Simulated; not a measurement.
# BaB2O5Cu, r2SCAN: a self-consistent calculation at fixed positions

Program: an electronic-structure code (development build), plane waves with its own PAW datasets. The cell is strained, with displaced atoms. It was generated, and needn't be a real material.

## Input

Lengths are in Å, energies in eV and positions fractional. Keys for the starting density, mixing and convergence are left out.

```yaml
crystal:
  lattice:
    - [3.162917, 4.410808, 0.021585]
    - [3.342517, -4.53789, 0.093238]
    - [0.356162, 0.022545, -3.830287]
  atoms:
    - { symbol: Ba, position: [0.000936, 0.999958, 0.989737] }
    - { symbol: B, position: [0.481193, 0.86126, 0.599089] }
    - { symbol: B, position: [0.118837, 0.513431, 0.401127] }
    - { symbol: O, position: [0.247968, 0.757969, 0.500157] }
    - { symbol: O, position: [0.519545, 0.086357, 0.744246] }
    - { symbol: O, position: [0.919808, 0.479024, 0.241558] }
    - { symbol: O, position: [0.679304, 0.761114, 0.532457] }
    - { symbol: O, position: [0.231156, 0.31753, 0.472766] }
    - { symbol: Cu, position: [0.591674, 0.414185, 0.492444] }
kpoints:
  mp_grid: { grid: [4, 4, 5], shift: [0.0, 0.0, 0.0] }
magnetization:
  spin_polarized: false
scf:
  occupations: { method: fermi_dirac }
  lower_state_search: "off"
hamiltonian:
  pseudopotentials: { kind: paw }
  xc: r2scan
basis:
  ecutwfc: 500
```

## Result

- Free energy: -15759.1291 eV per cell, -1751.0143 eV per atom (its zero depends on the PAW datasets)
- Energy extrapolated to zero smearing: -15759.0645 eV per cell
- Valence electrons: 65
- k-points at the start of the run: 42
- Spin: not polarised

Electrons near each atom are the smooth valence density's integral over a sphere (radii in Å: Ba 1.40, B 1.15, O 0.95, Cu 1.40). The spheres may overlap, only waves up to 11 Å⁻¹ are summed, and the values aren't ionic charges.

| Atom | Electrons |
|---|---|
| Ba 1 | 7.38 |
| B 2 | 5.75 |
| B 3 | 5.62 |
| O 4 | 6.13 |
| O 5 | 5.89 |
| O 6 | 6.03 |
| O 7 | 5.92 |
| O 8 | 5.87 |
| Cu 9 | 19.26 |

Long-wave Fourier components of the smooth valence density, as the integral over the cell of the density times exp(-iG·r), in electrons:

| h k l | d, Å | Re | Im |
|---|---|---|---|
| 0 1 0 | 5.354 | -11.0 | -4.66 |
| 1 0 0 | 5.151 | -10.5 | 4.98 |
| 1 -1 0 | 4.471 | 4.35 | -11.6 |
| 0 0 1 | 3.836 | -28.5 | -0.25 |
| 1 1 0 | 3.242 | 5.42 | -1.07 |
| 0 1 1 | 3.200 | 17.2 | 12.9 |
| 1 0 1 | 3.183 | 18.3 | -11.8 |
| 0 1 -1 | 3.042 | 18.0 | -9.21 |
| 1 0 -1 | 2.980 | 17.4 | 7.36 |
| 1 -1 1 | 2.933 | -5.38 | 7.58 |
| 1 -1 -1 | 2.890 | -4.40 | 7.21 |
| 1 -2 0 | 2.751 | 4.95 | 14.9 |
| 0 2 0 | 2.677 | 4.89 | 14.4 |
| 2 -1 0 | 2.667 | 5.03 | 15.2 |

This state isn't known to be the ground state.
